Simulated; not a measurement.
# Ba2CuBrO2, PBE: a self-consistent calculation at fixed positions

Program: an electronic-structure code (development build), plane waves with its own PAW datasets. The cell is strained, with displaced atoms. It was generated, and needn't be a real material.

## Input

Lengths are in Å, energies in eV and positions fractional. Keys for the starting density, mixing and convergence are left out.

```yaml
crystal:
  lattice:
    - [4.195016, 0.055096, -0.005846]
    - [-2.049794, 3.678882, 0.012038]
    - [-2.094993, 1.232037, 9.77073]
  atoms:
    - { symbol: Ba, position: [0.750745, 0.257159, 0.246447] }
    - { symbol: Ba, position: [0.254986, 0.765745, 0.757234] }
    - { symbol: Cu, position: [0.50311, 0.49572, 0.501907] }
    - { symbol: Br, position: [0.999557, 0.001962, 0.997407] }
    - { symbol: O, position: [0.424682, 0.550073, 0.311566] }
    - { symbol: O, position: [0.560248, 0.446885, 0.679934] }
kpoints:
  mp_grid: { grid: [5, 5, 2], shift: [0.5, 0.5, 0.5] }
magnetization:
  spin_polarized: false
scf:
  occupations: { method: fermi_dirac, width: 0.0106 }
  lower_state_search: "off"
hamiltonian:
  pseudopotentials: { kind: paw }
  xc: pbe
basis:
  ecutwfc: 420
```

## Result

- Free energy: -22449.6715 eV per cell, -3741.6119 eV per atom (its zero depends on the PAW datasets)
- Energy extrapolated to zero smearing: -22449.6715 eV per cell
- Valence electrons: 58
- k-points at the start of the run: 25
- Spin: not polarised

Electrons near each atom are the smooth valence density's integral over a sphere (radii in Å: Ba 1.40, Cu 1.40, Br 1.40, O 0.95). The spheres may overlap, only waves up to 11 Å⁻¹ are summed, and the values aren't ionic charges.

| Atom | Electrons |
|---|---|
| Ba 1 | 7.43 |
| Ba 2 | 7.41 |
| Cu 3 | 19.24 |
| Br 4 | 6.14 |
| O 5 | 5.66 |
| O 6 | 5.70 |

Long-wave Fourier components of the smooth valence density, as its integral over the cell times exp(-iG·r), in electrons:

| h k l | d, Å | Re | Im |
|---|---|---|---|
| 0 0 1 | 9.765 | -16.1 | 0.18 |
| 0 0 2 | 4.882 | 1.84 | -0.34 |
| 0 1 0 | 3.674 | -21.2 | -0.59 |
| 1 0 0 | 3.662 | -21.2 | -0.12 |
| 0 1 1 | 3.596 | 17.1 | 1.27 |
| 1 -1 -1 | 3.585 | -21.5 | 0.40 |
| 1 0 -1 | 3.579 | 17.7 | 0.03 |
| 1 -1 0 | 3.501 | 17.5 | -0.86 |
| 0 1 -1 | 3.300 | 27.5 | -0.01 |
| 1 0 1 | 3.296 | 26.5 | -0.65 |
| 0 0 3 | 3.255 | -3.47 | 1.49 |
| 1 -1 -2 | 3.244 | 26.3 | 0.20 |
| 0 1 2 | 3.139 | -8.52 | 0.34 |
| 1 0 -2 | 3.123 | -9.10 | -0.18 |

This state isn't known to be the ground state.
